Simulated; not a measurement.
# O6Ba2MoMn, r2SCAN: a self-consistent calculation at fixed positions

Program: an electronic-structure code (development build), plane waves with its own PAW datasets. The cell is a slab in vacuum. It was generated, and needn't be a real material.

## Input

Lengths are in Å, energies in eV and positions fractional. Keys for the starting density, mixing and convergence are left out.

```yaml
crystal:
  lattice:
    - [5.760034, 0.0, 0.0]
    - [-2.73931, -5.057601, 0.0]
    - [0.0, 0.0, 14.884663]
  atoms:
    - { symbol: O, position: [0.223066, 0.788744, 0.038749] }
    - { symbol: O, position: [0.212632, 0.309592, 0.041142] }
    - { symbol: O, position: [0.555245, 0.486413, 0.197055] }
    - { symbol: O, position: [0.547376, 0.944606, 0.199048] }
    - { symbol: O, position: [0.086417, 0.484836, 0.197637] }
    - { symbol: O, position: [0.686859, 0.783661, 0.051589] }
    - { symbol: Ba, position: [0.704179, 0.294397, 0.037942] }
    - { symbol: Ba, position: [0.058778, 0.972441, 0.198472] }
    - { symbol: Mo, position: [0.386288, 0.619165, 0.126558] }
    - { symbol: Mn, position: [0.726417, 0.290636, 0.282895] }
kpoints:
  mp_grid: { grid: [4, 4, 1], shift: [0.5, 0.0, 0.0] }
magnetization:
  spin_polarized: false
scf:
  occupations: { method: fermi_dirac }
  lower_state_search: "off"
hamiltonian:
  pseudopotentials: { kind: paw }
  xc: r2scan
basis:
  ecutwfc: 500
```

## Result

- Free energy: -24212.0157 eV per cell, -2421.2016 eV per atom (its zero depends on the PAW datasets)
- Energy extrapolated to zero smearing: -24211.8804 eV per cell
- Valence electrons: 85
- k-points at the start of the run: 8
- Spin: not polarised

Electrons near each atom are the smooth valence density's integral over a sphere (radii in Å: O 0.95, Ba 1.40, Mo 1.40, Mn 1.40). The spheres may overlap, only waves up to 11 Å⁻¹ are summed, and the values aren't ionic charges.

| Atom | Electrons |
|---|---|
| O 1 | 5.52 |
| O 2 | 5.57 |
| O 3 | 5.75 |
| O 4 | 5.68 |
| O 5 | 5.73 |
| O 6 | 5.65 |
| Ba 7 | 7.31 |
| Ba 8 | 7.34 |
| Mo 9 | 13.67 |
| Mn 10 | 13.95 |

Long-wave Fourier components of the smooth valence density, as its integral over the cell times exp(-iG·r), in electrons:

| h k l | d, Å | Re | Im |
|---|---|---|---|
| 0 0 1 | 14.885 | 41.9 | -57.0 |
| 0 0 2 | 7.442 | -11.1 | -35.3 |
| 1 0 0 | 5.065 | -11.6 | 4.20 |
| 0 1 0 | 5.058 | -11.9 | -3.48 |
| 0 0 3 | 4.962 | -3.37 | -0.33 |
| 1 -1 0 | 4.945 | -10.3 | 7.44 |
| 1 0 1 | 4.795 | -0.34 | 0.18 |
| 1 0 -1 | 4.795 | -12.8 | -16.0 |
| 0 1 1 | 4.789 | -10.6 | 16.3 |
| 0 1 -1 | 4.789 | -0.99 | -0.78 |
| 1 -1 1 | 4.693 | 6.67 | 18.3 |
| 1 -1 -1 | 4.693 | -1.62 | 0.09 |
| 1 0 2 | 4.187 | -10.4 | -2.70 |
| 1 0 -2 | 4.187 | 12.5 | -18.1 |

This state isn't known to be the ground state.
